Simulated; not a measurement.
# Ga2Pt2, a composed functional: a self-consistent calculation at fixed positions

Program: an electronic-structure code (development build), plane waves with its own PAW datasets. The cell is a known structure type with other elements put in, at an estimated volume. It was generated, and needn't be a real material.

## Input

Lengths are in Å, energies in eV and positions fractional. Keys for the starting density, mixing and convergence are left out.

```yaml
crystal:
  lattice:
    - [1.70533, 2.953718, 0.0]
    - [-1.70533, 2.953718, 0.0]
    - [0.0, 0.0, 5.540714]
  atoms:
    - { symbol: Ga, position: [0.33333, 0.33334, 0.0] }
    - { symbol: Ga, position: [0.66666, 0.66667, 0.5] }
    - { symbol: Pt, position: [0.33333, 0.33334, 0.385] }
    - { symbol: Pt, position: [0.66666, 0.66667, 0.885] }
kpoints:
  mp_grid: { grid: [6, 6, 3], shift: [0.0, 0.0, 0.5] }
magnetization:
  spin_polarized: false
scf:
  occupations: { method: fermi_dirac, width: 0.0237 }
  lower_state_search: "off"
hamiltonian:
  pseudopotentials: { kind: paw }
  xc: { exchange: { slater: 0.43, pbe: 0.57 }, correlation: pbe }
basis:
  ecutwfc: 420
```

## Result

- Free energy: -32191.9374 eV per cell, -8047.9843 eV per atom (its zero depends on the PAW datasets)
- Energy extrapolated to zero smearing: -32191.9357 eV per cell
- Valence electrons: 62
- k-points at the start of the run: 14
- Spin: not polarised

Electrons near each atom are the smooth valence density's integral over a sphere (radii in Å: Ga 1.40, Pt 1.40). The spheres may overlap, only waves up to 11 Å⁻¹ are summed, and the values aren't ionic charges.

| Atom | Electrons |
|---|---|
| Ga 1 | 14.59 |
| Ga 2 | 14.59 |
| Pt 3 | 18.13 |
| Pt 4 | 18.13 |

Long-wave Fourier components of the smooth valence density, as its integral over the cell times exp(-iG·r), in electrons:

| h k l | d, Å | Re | Im |
|---|---|---|---|
| 0 1 0 | 2.954 | -19.7 | 0.00 |
| 1 0 0 | 2.954 | -19.7 | 0.00 |
| 1 1 0 | 2.954 | -19.7 | 0.00 |
| 0 0 2 | 2.770 | 19.9 | 19.9 |
| 0 1 1 | 2.607 | -10.8 | -2.26 |
| 0 1 -1 | 2.607 | 10.8 | -2.26 |
| 1 0 1 | 2.607 | -10.8 | -2.26 |
| 1 0 -1 | 2.607 | 10.8 | -2.26 |
| 1 1 1 | 2.607 | 10.8 | 2.26 |
| 1 1 -1 | 2.607 | -10.8 | 2.26 |
| 0 1 2 | 2.021 | -7.79 | -6.49 |
| 0 1 -2 | 2.021 | -7.79 | 6.49 |
| 1 0 2 | 2.021 | -7.79 | -6.49 |
| 1 0 -2 | 2.021 | -7.79 | 6.49 |

This state isn't known to be the ground state.
